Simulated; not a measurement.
# Fe2C2O6, PBE +U: a self-consistent calculation at fixed positions

Program: an electronic-structure code (development build), plane waves with its own PAW datasets. The cell is strained, with displaced atoms. It was generated, and needn't be a real material.

## Input

Lengths are in Å, energies in eV and positions fractional. Keys for the starting density, mixing and convergence are left out.

```yaml
crystal:
  lattice:
    - [2.214718, 3.733209, -0.093791]
    - [-2.212378, 3.731858, -0.038067]
    - [-0.054094, -2.561192, 4.309505]
  atoms:
    - { symbol: Fe, position: [0.991962, 0.991097, 0.002073] }
    - { symbol: Fe, position: [0.501651, 0.493212, 0.501314] }
    - { symbol: C, position: [0.248681, 0.249454, 0.752993] }
    - { symbol: C, position: [0.741492, 0.758947, 0.250868] }
    - { symbol: O, position: [0.535766, 0.954253, 0.749199] }
    - { symbol: O, position: [0.254604, 0.54183, 0.744444] }
    - { symbol: O, position: [0.952415, 0.252684, 0.745682] }
    - { symbol: O, position: [0.451438, 0.043125, 0.255373] }
    - { symbol: O, position: [0.731813, 0.45861, 0.234739] }
    - { symbol: O, position: [0.04271, 0.751593, 0.247995] }
kpoints:
  mp_grid: { grid: [5, 5, 4], shift: [0.0, 0.0, 0.0] }
magnetization:
  spin_polarized: true
scf:
  occupations: { method: tetrahedron }
hamiltonian:
  pseudopotentials: { kind: paw }
  xc: pbe
  hubbard:
    projectors: all-electron-ortho-atomic
    sites: [{ species: Fe, l: d, u_eff: 1.32 }]
    double_counting: amf
basis:
  ecutwfc: 420
```

## Result

- Free energy: -12862.6528 eV per cell, -1286.2653 eV per atom (its zero depends on the PAW datasets)
- Valence electrons: 76
- k-points at the start of the run: 51
- Spin: collinear, with every site's spin moment under 0.01 μB

Electrons near each atom are the smooth valence density's integral over a sphere (radii in Å: Fe 1.40, C 1.06, O 0.95). The spheres may overlap, only waves up to 11 Å⁻¹ are summed, and the values aren't ionic charges.

| Atom | Electrons |
|---|---|
| Fe 1 | 17.40 |
| Fe 2 | 17.55 |
| C 3 | 6.03 |
| C 4 | 6.00 |
| O 5 | 6.11 |
| O 6 | 6.06 |
| O 7 | 6.12 |
| O 8 | 6.13 |
| O 9 | 6.06 |
| O 10 | 6.09 |

Long-wave Fourier components of the smooth valence density, as its integral over the cell times exp(-iG·r), in electrons:

| h k l | d, Å | Re | Im |
|---|---|---|---|
| 0 0 1 | 4.263 | 0.07 | -0.04 |
| 0 1 0 | 3.652 | 0.04 | 0.26 |
| 1 1 -1 | 3.615 | -0.17 | 0.94 |
| 1 0 0 | 3.610 | -0.85 | 0.50 |
| 1 0 -1 | 3.329 | 15.4 | 0.90 |
| 0 1 -1 | 3.265 | 14.7 | 1.71 |
| 1 1 0 | 3.175 | 15.5 | 1.30 |
| 1 1 -2 | 2.470 | 26.9 | 2.78 |
| 0 1 1 | 2.453 | 26.4 | 0.59 |
| 1 0 1 | 2.402 | 26.2 | 0.92 |
| 1 -1 0 | 2.213 | 12.1 | -0.68 |
| 1 2 -1 | 2.168 | 11.3 | 2.42 |
| 2 1 -1 | 2.168 | 10.7 | 1.75 |
| 1 0 -2 | 2.163 | 0.00 | 1.25 |

This state isn't known to be the ground state.
